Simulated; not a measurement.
# Co12S8Sn8, a composed functional +U: a self-consistent calculation at fixed positions

Program: an electronic-structure code (development build), plane waves with its own PAW datasets. The cell is strained, with displaced atoms. It was generated, and needn't be a real material.

## Input

Lengths are in Å, energies in eV and positions fractional. Keys for the starting density, mixing and convergence are left out.

```yaml
crystal:
  lattice:
    - [7.806788, 4.499287, -0.006117]
    - [-5.229507, 6.036552, 4.256702]
    - [0.004556, -3.013182, 4.255085]
  atoms:
    - { symbol: Co, position: [0.9896, 0.988927, 0.498554], spin: 3.0 }
    - { symbol: Co, position: [0.98853, 0.489139, 0.02107], spin: -3.0 }
    - { symbol: Co, position: [0.517836, 0.760104, 0.787255], spin: 3.0 }
    - { symbol: Co, position: [0.499347, 0.244086, 0.257342], spin: -3.0 }
    - { symbol: Co, position: [0.250885, 0.626019, 0.869889], spin: 3.0 }
    - { symbol: Co, position: [0.254366, 0.134299, 0.363787], spin: -3.0 }
    - { symbol: Co, position: [0.756158, 0.874272, 0.664297], spin: 3.0 }
    - { symbol: Co, position: [0.751521, 0.380426, 0.135863], spin: -3.0 }
    - { symbol: Co, position: [0.99502, 0.234886, 0.238586], spin: 3.0 }
    - { symbol: Co, position: [0.993316, 0.761312, 0.729026], spin: -3.0 }
    - { symbol: Co, position: [0.479014, 0.497991, 0.989374], spin: 3.0 }
    - { symbol: Co, position: [0.508171, 0.006555, 0.467021], spin: -3.0 }
    - { symbol: S, position: [0.147187, 0.230699, 0.655649] }
    - { symbol: S, position: [0.150804, 0.721914, 0.140963] }
    - { symbol: S, position: [0.625702, 0.969625, 0.869138] }
    - { symbol: S, position: [0.637202, 0.455355, 0.412886] }
    - { symbol: S, position: [0.360446, 0.535818, 0.595926] }
    - { symbol: S, position: [0.357439, 0.047531, 0.102639] }
    - { symbol: S, position: [0.851884, 0.295522, 0.854271] }
    - { symbol: S, position: [0.864687, 0.778538, 0.371511] }
    - { symbol: Sn, position: [0.249352, 0.376908, 0.12438] }
    - { symbol: Sn, position: [0.247769, 0.887979, 0.652957] }
    - { symbol: Sn, position: [0.751002, 0.121914, 0.388252] }
    - { symbol: Sn, position: [0.753091, 0.625538, 0.862641] }
    - { symbol: Sn, position: [0.001286, 0.998241, 0.000122] }
    - { symbol: Sn, position: [0.98279, 0.487582, 0.485095] }
    - { symbol: Sn, position: [0.496797, 0.763459, 0.224681] }
    - { symbol: Sn, position: [0.500825, 0.254597, 0.774979] }
kpoints:
  mp_grid: { grid: [2, 2, 4], shift: [0.5, 0.0, 0.0] }
magnetization:
  spin_polarized: true
scf:
  occupations: { method: gaussian, width: 0.0833 }
hamiltonian:
  pseudopotentials: { kind: paw }
  xc: { exchange: rpbe, correlation: pbe }
  hubbard:
    projectors: all-electron-ortho-atomic
    sites: [{ species: Co, l: d, u_eff: 6.59 }]
basis:
  ecutwfc: 420
```

## Result

- Free energy: -117034.9582 eV per cell, -4179.8199 eV per atom (its zero depends on the PAW datasets)
- Energy extrapolated to zero smearing: -117034.9546 eV per cell
- Valence electrons: 364
- k-points at the start of the run: 8
- Spin: collinear

Electrons near each atom are the smooth valence density's integral over a sphere (radii in Å: Co 1.39, S 1.32, Sn 1.40). The spheres may overlap, only waves up to 11 Å⁻¹ are summed, and the values aren't ionic charges. The spin moments are the program's own, from other spheres that don't overlap.

| Atom | Electrons | Spin moment, μB |
|---|---|---|
| Co 1 | 17.37 | 1.36 |
| Co 2 | 17.43 | 1.33 |
| Co 3 | 17.53 | 1.31 |
| Co 4 | 17.62 | 1.27 |
| Co 5 | 17.25 | 1.42 |
| Co 6 | 17.31 | 1.38 |
| Co 7 | 17.44 | 1.39 |
| Co 8 | 17.44 | 1.39 |
| Co 9 | 17.30 | 1.43 |
| Co 10 | 17.68 | 1.15 |
| Co 11 | 17.28 | 1.52 |
| Co 12 | 17.55 | 1.24 |
| S 13 | 5.59 | -0.12 |
| S 14 | 5.59 | -0.10 |
| S 15 | 6.06 | -0.10 |
| S 16 | 5.72 | -0.09 |
| S 17 | 5.72 | -0.11 |
| S 18 | 6.07 | -0.10 |
| S 19 | 5.93 | -0.11 |
| S 20 | 6.09 | -0.10 |
| Sn 21 | 12.53 | -0.10 |
| Sn 22 | 12.45 | -0.12 |
| Sn 23 | 12.52 | -0.11 |
| Sn 24 | 12.47 | -0.07 |
| Sn 25 | 12.44 | -0.03 |
| Sn 26 | 12.37 | -0.02 |
| Sn 27 | 12.39 | -0.01 |
| Sn 28 | 12.37 | -0.02 |

Long-wave Fourier components of the smooth valence density, as its integral over the cell times exp(-iG·r), in electrons:

| h k l | d, Å | Re | Im |
|---|---|---|---|
| 0 1 0 | 8.909 | 4.02 | -3.10 |
| 1 0 0 | 8.493 | -0.03 | 4.22 |
| 1 -1 0 | 6.771 | 2.97 | -0.74 |
| 1 1 0 | 5.669 | -3.17 | 2.76 |
| 0 0 1 | 4.985 | 7.51 | -0.73 |
| 1 0 -1 | 4.984 | -2.64 | -5.39 |
| 0 2 0 | 4.455 | 0.77 | 8.36 |
| 0 1 -1 | 4.453 | 8.30 | 2.63 |
| 1 -1 -1 | 4.444 | 1.57 | -1.28 |
| 1 -2 0 | 4.266 | 50.4 | -3.89 |
| 1 1 -1 | 4.260 | 49.3 | -13.0 |
| 0 1 1 | 4.255 | -152 | 4.44 |
| 2 0 0 | 4.247 | 50.1 | 10.2 |
| 2 -1 0 | 4.126 | 4.05 | -6.86 |

This state isn't known to be the ground state.
